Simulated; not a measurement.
# Mg3Tl3Ce3, PBE: a self-consistent calculation at fixed positions

Program: an electronic-structure code (development build), plane waves with its own PAW datasets. The cell is strained, with displaced atoms. It was generated, and needn't be a real material.

## Input

Lengths are in Å, energies in eV and positions fractional. Keys for the starting density, mixing and convergence are left out.

```yaml
crystal:
  lattice:
    - [3.897661, 6.908572, -0.015964]
    - [-3.874843, 6.895398, 0.077662]
    - [-0.057299, 0.0218, 4.872854]
  atoms:
    - { symbol: Mg, position: [0.734618, 0.255534, 0.523917] }
    - { symbol: Mg, position: [0.206587, 0.036134, 0.512854] }
    - { symbol: Mg, position: [0.008218, 0.755866, 0.450637] }
    - { symbol: Tl, position: [0.997299, 0.003939, 0.975925] }
    - { symbol: Tl, position: [0.658121, 0.662917, 0.554759] }
    - { symbol: Tl, position: [0.335588, 0.324016, 0.519505] }
    - { symbol: Ce, position: [0.439547, 0.584606, 0.01049] }
    - { symbol: Ce, position: [0.587583, 0.98383, 0.0144] }
    - { symbol: Ce, position: [0.977937, 0.429927, 0.043157] }
kpoints:
  mp_grid: { grid: [3, 3, 4], shift: [0.5, 0.5, 0.0] }
magnetization:
  spin_polarized: false
scf:
  occupations: { method: fermi_dirac }
  lower_state_search: "off"
hamiltonian:
  pseudopotentials: { kind: paw }
  xc: pbe
basis:
  ecutwfc: 420
```

## Result

- Free energy: -59832.2216 eV per cell, -6648.0246 eV per atom (its zero depends on the PAW datasets)
- Energy extrapolated to zero smearing: -59831.7551 eV per cell
- Valence electrons: 105
- k-points at the start of the run: 19
- Spin: not polarised

Electrons near each atom are the smooth valence density's integral over a sphere (radii in Å: Mg 1.40, Tl 1.40, Ce 1.40). The spheres may overlap, only waves up to 11 Å⁻¹ are summed, and the values aren't ionic charges.

| Atom | Electrons |
|---|---|
| Mg 1 | 8.91 |
| Mg 2 | 8.87 |
| Mg 3 | 8.84 |
| Tl 4 | 11.42 |
| Tl 5 | 11.47 |
| Tl 6 | 11.41 |
| Ce 7 | 9.27 |
| Ce 8 | 9.26 |
| Ce 9 | 9.27 |

Long-wave Fourier components of the smooth valence density, as its integral over the cell times exp(-iG·r), in electrons:

| h k l | d, Å | Re | Im |
|---|---|---|---|
| 1 1 0 | 6.902 | 3.35 | -2.81 |
| 1 0 0 | 6.782 | 2.32 | 2.61 |
| 0 1 0 | 6.761 | 1.73 | -1.03 |
| 0 0 1 | 4.872 | -10.7 | 2.10 |
| 0 1 1 | 4.001 | 6.26 | 5.14 |
| 1 1 1 | 3.997 | 7.61 | 0.36 |
| 1 0 -1 | 3.988 | 5.46 | 6.95 |
| 2 1 0 | 3.965 | 11.2 | 3.26 |
| 1 1 -1 | 3.963 | -0.46 | -3.80 |
| 1 2 0 | 3.953 | 9.69 | -1.14 |
| 1 0 1 | 3.926 | 1.61 | -1.27 |
| 0 1 -1 | 3.906 | 2.70 | 2.71 |
| 1 -1 0 | 3.885 | 14.9 | -4.81 |
| 2 2 0 | 3.451 | 3.16 | -0.51 |

This state isn't known to be the ground state.
